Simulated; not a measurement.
# Li2SnZn, PBE: a self-consistent calculation at fixed positions

Program: an electronic-structure code (development build), plane waves with its own PAW datasets. The cell is disordered. It was generated, and needn't be a real material.

## Input

Lengths are in Å, energies in eV and positions fractional. Keys for the starting density, mixing and convergence are left out.

```yaml
crystal:
  lattice:
    - [4.296981, -0.532069, -0.737186]
    - [-0.524899, 4.550463, 0.643749]
    - [0.11653, 0.588951, 4.075047]
  atoms:
    - { symbol: Li, position: [0.391654, 0.745479, 0.958651] }
    - { symbol: Li, position: [0.960407, 0.101093, 0.773536] }
    - { symbol: Sn, position: [0.418039, 0.162143, 0.336732] }
    - { symbol: Zn, position: [0.921741, 0.658908, 0.383012] }
kpoints:
  mp_grid: { grid: [4, 4, 5], shift: [0.5, 0.5, 0.5] }
magnetization:
  spin_polarized: false
scf:
  occupations: { method: fermi_dirac }
  lower_state_search: "off"
hamiltonian:
  pseudopotentials: { kind: paw }
  xc: pbe
basis:
  ecutwfc: 420
```

## Result

- Free energy: -9752.8473 eV per cell, -2438.2118 eV per atom (its zero depends on the PAW datasets)
- Energy extrapolated to zero smearing: -9752.8146 eV per cell
- Valence electrons: 32
- k-points at the start of the run: 40
- Spin: not polarised

Electrons near each atom are the smooth valence density's integral over a sphere (radii in Å: Li 1.40, Sn 1.40, Zn 1.40). The spheres may overlap, only waves up to 11 Å⁻¹ are summed, and the values aren't ionic charges.

| Atom | Electrons |
|---|---|
| Li 1 | 2.80 |
| Li 2 | 2.75 |
| Sn 3 | 12.27 |
| Zn 4 | 11.11 |

Long-wave Fourier components of the smooth valence density, as its integral over the cell times exp(-iG·r), in electrons:

| h k l | d, Å | Re | Im |
|---|---|---|---|
| 0 1 0 | 4.336 | 1.88 | 0.29 |
| 1 0 0 | 4.230 | 0.03 | -1.33 |
| 0 0 1 | 3.943 | -9.89 | -12.3 |
| 1 -1 0 | 3.433 | -1.01 | -14.9 |
| 0 1 1 | 3.359 | 0.49 | 0.89 |
| 1 0 -1 | 3.027 | -2.01 | -4.44 |
| 1 -1 -1 | 3.025 | 14.2 | 10.5 |
| 1 0 1 | 2.760 | -3.67 | 0.24 |
| 1 1 0 | 2.740 | -10.7 | 5.45 |
| 0 1 -1 | 2.614 | 1.54 | -1.21 |
| 1 1 1 | 2.358 | 14.6 | 5.25 |
| 1 -1 1 | 2.300 | -11.7 | 11.1 |
| 0 2 0 | 2.168 | -6.43 | -12.8 |
| 1 1 -1 | 2.155 | 2.69 | -15.0 |

This state isn't known to be the ground state.
